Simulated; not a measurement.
# ErGe2Au2, PBE: a self-consistent calculation at fixed positions

Program: an electronic-structure code (development build), plane waves with its own PAW datasets. The cell is a known structure type with other elements put in, then strained and with its atoms displaced. It was generated, and needn't be a real material.

## Input

Lengths are in Å, energies in eV and positions fractional. Keys for the starting density, mixing and convergence are left out.

```yaml
crystal:
  lattice:
    - [-0.007609, 4.23591, 0.004348]
    - [4.24036, -0.007609, 0.000666]
    - [2.115587, 2.109002, -5.022236]
  atoms:
    - { symbol: Er, position: [0.948224, 0.020201, 0.008042] }
    - { symbol: Ge, position: [0.358052, 0.365558, 0.255608] }
    - { symbol: Ge, position: [0.632363, 0.700047, 0.798863] }
    - { symbol: Au, position: [0.7017, 0.254526, 0.520272] }
    - { symbol: Au, position: [0.241859, 0.749667, 0.525966] }
kpoints:
  mp_grid: { grid: [5, 5, 4], shift: [0.0, 0.5, 0.5] }
magnetization:
  spin_polarized: false
scf:
  occupations: { method: fermi_dirac }
  lower_state_search: "off"
hamiltonian:
  pseudopotentials: { kind: paw }
  xc: pbe
basis:
  ecutwfc: 420
```

## Result

- Free energy: -46975.7854 eV per cell, -9395.1571 eV per atom (its zero depends on the PAW datasets)
- Energy extrapolated to zero smearing: -46975.5083 eV per cell
- Valence electrons: 88
- k-points at the start of the run: 50
- Spin: not polarised

Electrons near each atom are the smooth valence density's integral over a sphere (radii in Å: Er 1.40, Ge 1.40, Au 1.40). The spheres may overlap, only waves up to 11 Å⁻¹ are summed, and the values aren't ionic charges.

| Atom | Electrons |
|---|---|
| Er 1 | 20.06 |
| Ge 2 | 13.45 |
| Ge 3 | 13.56 |
| Au 4 | 18.21 |
| Au 5 | 18.17 |

Long-wave Fourier components of the smooth valence density, as its integral over the cell times exp(-iG·r), in electrons:

| h k l | d, Å | Re | Im |
|---|---|---|---|
| 0 0 1 | 5.025 | -9.55 | 3.10 |
| 0 1 0 | 3.907 | 5.52 | 0.13 |
| 0 1 1 | 3.906 | -2.53 | 4.58 |
| 1 0 0 | 3.906 | -1.92 | 4.34 |
| 1 0 1 | 3.900 | 1.87 | 7.33 |
| 1 -1 0 | 3.002 | 8.76 | 6.43 |
| 1 1 1 | 2.991 | 7.27 | -4.15 |
| 1 0 -1 | 2.630 | 26.0 | 7.94 |
| 0 1 -1 | 2.629 | 28.0 | -1.42 |
| 0 1 2 | 2.628 | 17.0 | -5.35 |
| 1 0 2 | 2.625 | 16.8 | 1.05 |
| 1 -1 -1 | 2.579 | 35.5 | 15.1 |
| 1 -1 1 | 2.576 | 30.9 | 5.95 |
| 1 1 0 | 2.572 | 26.6 | 6.91 |

This state isn't known to be the ground state.
